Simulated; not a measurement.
# Pb4Ge2Se8, PBEsol: a self-consistent calculation at fixed positions

Program: an electronic-structure code (development build), plane waves with its own PAW datasets. The cell is a known structure type with other elements put in, at an estimated volume. It was generated, and needn't be a real material.

## Input

Lengths are in Å, energies in eV and positions fractional. Keys for the starting density, mixing and convergence are left out.

```yaml
crystal:
  lattice:
    - [6.89658, 0.0, 0.0]
    - [0.0, 6.99319, 0.0]
    - [-2.96448, 0.0, 8.544018]
  atoms:
    - { symbol: Pb, position: [0.2854, 0.25, 0.07688] }
    - { symbol: Pb, position: [0.7146, 0.75, 0.92312] }
    - { symbol: Pb, position: [0.21266, 0.25, 0.5458] }
    - { symbol: Pb, position: [0.78734, 0.75, 0.4542] }
    - { symbol: Ge, position: [0.79291, 0.25, 0.71097] }
    - { symbol: Ge, position: [0.20709, 0.75, 0.28903] }
    - { symbol: Se, position: [0.63161, 0.25, 0.44204] }
    - { symbol: Se, position: [0.36839, 0.75, 0.55796] }
    - { symbol: Se, position: [0.98951, 0.49117, 0.22706] }
    - { symbol: Se, position: [0.01049, 0.99117, 0.77294] }
    - { symbol: Se, position: [0.01049, 0.50883, 0.77294] }
    - { symbol: Se, position: [0.98951, 0.00883, 0.22706] }
    - { symbol: Se, position: [0.5857, 0.25, 0.86643] }
    - { symbol: Se, position: [0.4143, 0.75, 0.13357] }
kpoints:
  mp_grid: { grid: [3, 3, 2], shift: [0.5, 0.5, 0.5] }
magnetization:
  spin_polarized: false
scf:
  occupations: { method: fermi_dirac }
  lower_state_search: "off"
hamiltonian:
  pseudopotentials: { kind: paw }
  xc: pbesol
basis:
  ecutwfc: 420
```

## Result

- Free energy: -98924.4684 eV per cell, -7066.0335 eV per atom (its zero depends on the PAW datasets)
- Energy extrapolated to zero smearing: -98924.4673 eV per cell
- Valence electrons: 212
- k-points at the start of the run: 6
- Spin: not polarised

Electrons near each atom are the smooth valence density's integral over a sphere (radii in Å: Pb 1.40, Ge 1.40, Se 1.40). The spheres may overlap, only waves up to 11 Å⁻¹ are summed, and the values aren't ionic charges.

| Atom | Electrons |
|---|---|
| Pb 1 | 11.73 |
| Pb 2 | 11.73 |
| Pb 3 | 11.76 |
| Pb 4 | 11.76 |
| Ge 5 | 13.33 |
| Ge 6 | 13.33 |
| Se 7 | 14.93 |
| Se 8 | 14.93 |
| Se 9 | 14.98 |
| Se 10 | 14.98 |
| Se 11 | 14.98 |
| Se 12 | 14.98 |
| Se 13 | 14.97 |
| Se 14 | 14.97 |

Long-wave Fourier components of the smooth valence density, as its integral over the cell times exp(-iG·r), in electrons:

| h k l | d, Å | Re | Im |
|---|---|---|---|
| 0 0 1 | 8.544 | -7.68 | 0.00 |
| 1 0 0 | 6.516 | 20.4 | 0.00 |
| 1 0 -1 | 6.265 | 25.9 | 0.00 |
| 0 1 1 | 5.412 | 27.4 | 0.00 |
| 0 1 -1 | 5.412 | -27.4 | 0.00 |
| 1 1 0 | 4.767 | 15.9 | 0.00 |
| 1 -1 0 | 4.767 | -15.9 | 0.00 |
| 1 1 -1 | 4.666 | -8.98 | 0.00 |
| 1 -1 -1 | 4.666 | 8.98 | 0.00 |
| 1 0 1 | 4.516 | -25.4 | 0.00 |
| 0 0 2 | 4.272 | -25.5 | 0.00 |
| 1 0 -2 | 4.272 | -23.5 | 0.00 |
| 1 1 1 | 3.794 | -16.3 | 0.00 |
| 1 -1 1 | 3.794 | 16.3 | 0.00 |

This state isn't known to be the ground state.
